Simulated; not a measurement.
# Cl4K2Pd, r2SCAN: a self-consistent calculation at fixed positions

Program: an electronic-structure code (development build), plane waves with its own PAW datasets. The cell is strained, with displaced atoms. It was generated, and needn't be a real material. It carries a charge of -1 e.

## Input

Lengths are in Å, energies in eV and positions fractional. Keys for the starting density, mixing and convergence are left out.

```yaml
crystal:
  lattice:
    - [7.093232, 0.021994, 0.001484]
    - [0.021994, 7.112554, 0.058826]
    - [0.000862, 0.034158, 4.102098]
  atoms:
    - { symbol: Cl, position: [0.287599, 0.235037, 0.069059] }
    - { symbol: Cl, position: [0.769611, 0.235689, 0.971379] }
    - { symbol: Cl, position: [0.808432, 0.782124, 0.927473] }
    - { symbol: Cl, position: [0.239897, 0.737936, 0.972637] }
    - { symbol: K, position: [0.997938, 0.498187, 0.505559] }
    - { symbol: K, position: [0.473325, 0.947073, 0.516938] }
    - { symbol: Pd, position: [0.020752, 0.977561, 0.980623], spin: -1.47 }
kpoints:
  mp_grid: { grid: [3, 3, 5], shift: [0.0, 0.5, 0.5] }
magnetization:
  spin_polarized: true
scf:
  occupations: { method: fermi_dirac }
  lower_state_search: "off"
hamiltonian:
  pseudopotentials: { kind: paw }
  xc: r2scan
total_charge: -1
basis:
  ecutwfc: 500
```

## Result

- Free energy: -14410.8469 eV per cell, -2058.6924 eV per atom (its zero depends on the PAW datasets)
- Valence electrons: 65
- Spin: collinear
- Total spin moment of the cell: about -1.0 μB

Electrons near each atom are the smooth valence density's integral over a sphere (radii in Å: Cl 1.28, K 1.40, Pd 1.40). The spheres may overlap, only waves up to 11 Å⁻¹ are summed, and the values aren't ionic charges. The spin moments are the program's own, from other spheres that don't overlap.

| Atom | Electrons | Spin moment, μB |
|---|---|---|
| Cl 1 | 6.25 | -0.04 |
| Cl 2 | 6.26 | -0.07 |
| Cl 3 | 6.54 | -0.07 |
| Cl 4 | 6.37 | -0.07 |
| K 5 | 7.84 | 0.00 |
| K 6 | 7.85 | 0.00 |
| Pd 7 | 17.56 | -0.56 |

Long-wave Fourier components of the smooth valence density, as the integral over the cell of the density times exp(-iG·r), in electrons:

| h k l | d, Å | Re | Im |
|---|---|---|---|
| 0 1 0 | 7.112 | 17.9 | 4.56 |
| 1 0 0 | 7.093 | 18.4 | -3.63 |
| 1 1 0 | 5.038 | 3.07 | 1.07 |
| 1 -1 0 | 5.007 | 0.62 | -4.47 |
| 0 0 1 | 4.102 | 20.1 | 4.43 |
| 0 1 1 | 3.579 | 10.2 | 2.09 |
| 0 2 0 | 3.556 | 5.89 | 6.84 |
| 1 0 1 | 3.551 | 10.6 | 1.40 |
| 1 0 -1 | 3.550 | 17.2 | -3.43 |
| 2 0 0 | 3.547 | 8.12 | 4.14 |
| 0 1 -1 | 3.528 | 18.3 | -2.22 |
| 1 1 1 | 3.200 | 22.7 | 7.84 |
| 1 -1 -1 | 3.191 | 21.5 | -4.42 |
| 1 2 0 | 3.187 | 10.7 | -0.92 |

This state isn't known to be the ground state.
